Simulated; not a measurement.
# Ir2Ga3, a composed functional: a self-consistent calculation at fixed positions

Program: an electronic-structure code (development build), plane waves with its own PAW datasets. The cell is a known structure type with other elements put in, then strained and with its atoms displaced. It was generated, and needn't be a real material.

## Input

Lengths are in Å, energies in eV and positions fractional. Keys for the starting density, mixing and convergence are left out.

```yaml
crystal:
  lattice:
    - [4.16856, 0.000189, 0.102537]
    - [-2.084116, 3.585617, -0.134286]
    - [0.125619, -0.117441, 5.167731]
  atoms:
    - { symbol: Ir, position: [0.38117, 0.74868, 0.211779] }
    - { symbol: Ir, position: [0.681986, 0.347258, 0.852739] }
    - { symbol: Ga, position: [0.998343, 0.990778, 0.022253] }
    - { symbol: Ga, position: [0.25996, 0.612568, 0.650902] }
    - { symbol: Ga, position: [0.609259, 0.35966, 0.340457] }
kpoints:
  mp_grid: { grid: [3, 4, 2], shift: [0, 0, 0] }
magnetization:
  spin_polarized: false
scf:
  occupations: { method: cold, width: 0.1286 }
hamiltonian:
  pseudopotentials: { kind: paw }
  xc:
    exchange: hjs_pbesol
    correlation: pbesol
    exx: { coeff: 0.229, omega: 0.24 }
basis:
  ecutwfc: 420
```

## Result

The hybrid ran on the mesh above. Its free energy and density were then corrected to a 5×5×4 mesh, by adding the change that a PBEsol run showed between the two meshes.

- Free energy: -34928.2358 eV per cell, -6985.6472 eV per atom (its zero depends on the PAW datasets)
- Valence electrons: 73
- k-points at the start of the run: 14
- Spin: not polarised

Electrons near each atom are the smooth valence density's integral over a sphere (radii in Å: Ir 1.40, Ga 1.40). The spheres may overlap, only waves up to 11 Å⁻¹ are summed, and the values aren't ionic charges.

| Atom | Electrons |
|---|---|
| Ir 1 | 16.41 |
| Ir 2 | 16.28 |
| Ga 3 | 12.51 |
| Ga 4 | 12.49 |
| Ga 5 | 12.65 |

Long-wave Fourier components of the smooth valence density, as its integral over the cell times exp(-iG·r), in electrons:

| h k l | d, Å | Re | Im |
|---|---|---|---|
| 0 0 1 | 5.159 | 10.3 | -4.33 |
| 1 0 0 | 3.604 | -11.8 | -0.74 |
| 1 -1 0 | 3.598 | -9.82 | -3.87 |
| 0 1 0 | 3.583 | -10.7 | 1.52 |
| 1 -1 1 | 3.046 | 8.16 | -6.50 |
| 0 1 -1 | 3.008 | 6.90 | 4.87 |
| 1 0 1 | 2.981 | 7.21 | 14.3 |
| 1 0 -1 | 2.928 | 10.3 | -1.93 |
| 0 1 1 | 2.881 | 17.6 | -8.02 |
| 1 -1 -1 | 2.865 | 7.19 | 0.07 |
| 0 0 2 | 2.579 | -7.96 | 1.66 |
| 1 -1 2 | 2.164 | 33.0 | -0.83 |
| 0 1 -2 | 2.140 | -5.86 | 1.57 |
| 1 0 2 | 2.117 | -4.06 | -4.39 |

This state isn't known to be the ground state.
